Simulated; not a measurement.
# NiO2H2, RPBE with spin-orbit coupling: a self-consistent calculation at fixed positions

Program: an electronic-structure code (development build), plane waves with its own PAW datasets. The cell is strained, with displaced atoms. It was generated, and needn't be a real material.

## Input

Lengths are in Å, energies in eV and positions fractional. Keys for the starting density, mixing and convergence are left out.

```yaml
crystal:
  lattice:
    - [3.20088, 0.004611, 0.01658]
    - [-1.596446, 2.790393, 0.038596]
    - [0.024423, 0.07975, 4.714335]
  atoms:
    - { symbol: Ni, position: [0.000757, 0.00235, 0.967448], spin: 2, spin_axis: [0.99999, 0.00144, 0.00518] }
    - { symbol: O, position: [0.313667, 0.623209, 0.225204] }
    - { symbol: O, position: [0.675743, 0.368792, 0.772497] }
    - { symbol: H, position: [0.324798, 0.680716, 0.463391] }
    - { symbol: H, position: [0.690876, 0.30947, 0.507285] }
kpoints:
  mp_grid: { grid: [6, 6, 4], shift: [0.0, 0.5, 0.0] }
magnetization:
  noncollinear: true
  spin_orbit: true
scf:
  occupations: { method: cold, width: 0.1757 }
hamiltonian:
  pseudopotentials: { kind: paw_fr }
  xc: rpbe
basis:
  ecutwfc: 420
```

## Result

- Free energy: -7012.8934 eV per cell, -1402.5787 eV per atom (its zero depends on the PAW datasets)
- Energy extrapolated to zero smearing: -7012.8934 eV per cell
- Valence electrons: 32
- k-points at the start of the run: 144
- Spin: spinor wavefunctions
- Total spin moment of the cell: about (2.0, 0.0, 0.0) μB

Electrons near each atom are the smooth valence density's integral over a sphere (radii in Å: Ni 1.38, O 0.95, H 0.66). The spheres may overlap, only waves up to 11 Å⁻¹ are summed, and the values aren't ionic charges. The spin moments are the program's own, under a smooth weight round each atom that overlaps its neighbours', so an atom can show some of a neighbour's spin and they needn't add up to the total.

| Atom | Electrons | Spin moment (x, y, z), μB |
|---|---|---|
| Ni 1 | 17.35 | 1.59, 0.00, 0.01 |
| O 2 | 5.65 | 0.21, 0.00, 0.00 |
| O 3 | 5.64 | 0.30, 0.00, 0.00 |
| H 4 | 0.72 | 0.09, 0.00, 0.00 |
| H 5 | 0.56 | 0.08, 0.00, 0.00 |

Long-wave Fourier components of the smooth valence density, as its integral over the cell times exp(-iG·r), in electrons:

| h k l | d, Å | Re | Im |
|---|---|---|---|
| 0 0 1 | 4.712 | 15.5 | 3.03 |
| 0 1 0 | 2.792 | 6.75 | -0.34 |
| 1 0 0 | 2.780 | 9.07 | -0.17 |
| 1 -1 0 | 2.774 | 9.33 | 0.16 |
| 0 1 1 | 2.438 | 16.9 | 2.49 |
| 1 0 1 | 2.422 | 4.80 | 2.13 |
| 1 -1 -1 | 2.398 | 4.88 | -2.41 |
| 1 -1 1 | 2.382 | 18.6 | 2.64 |
| 1 0 -1 | 2.368 | 18.1 | -2.36 |
| 0 1 -1 | 2.367 | 5.84 | -2.72 |
| 0 0 2 | 2.356 | 4.46 | 4.75 |
| 0 1 2 | 1.831 | 13.2 | 3.86 |
| 1 0 2 | 1.821 | 9.60 | 3.85 |
| 1 -1 -2 | 1.803 | 9.02 | -3.69 |

This state isn't known to be the ground state.
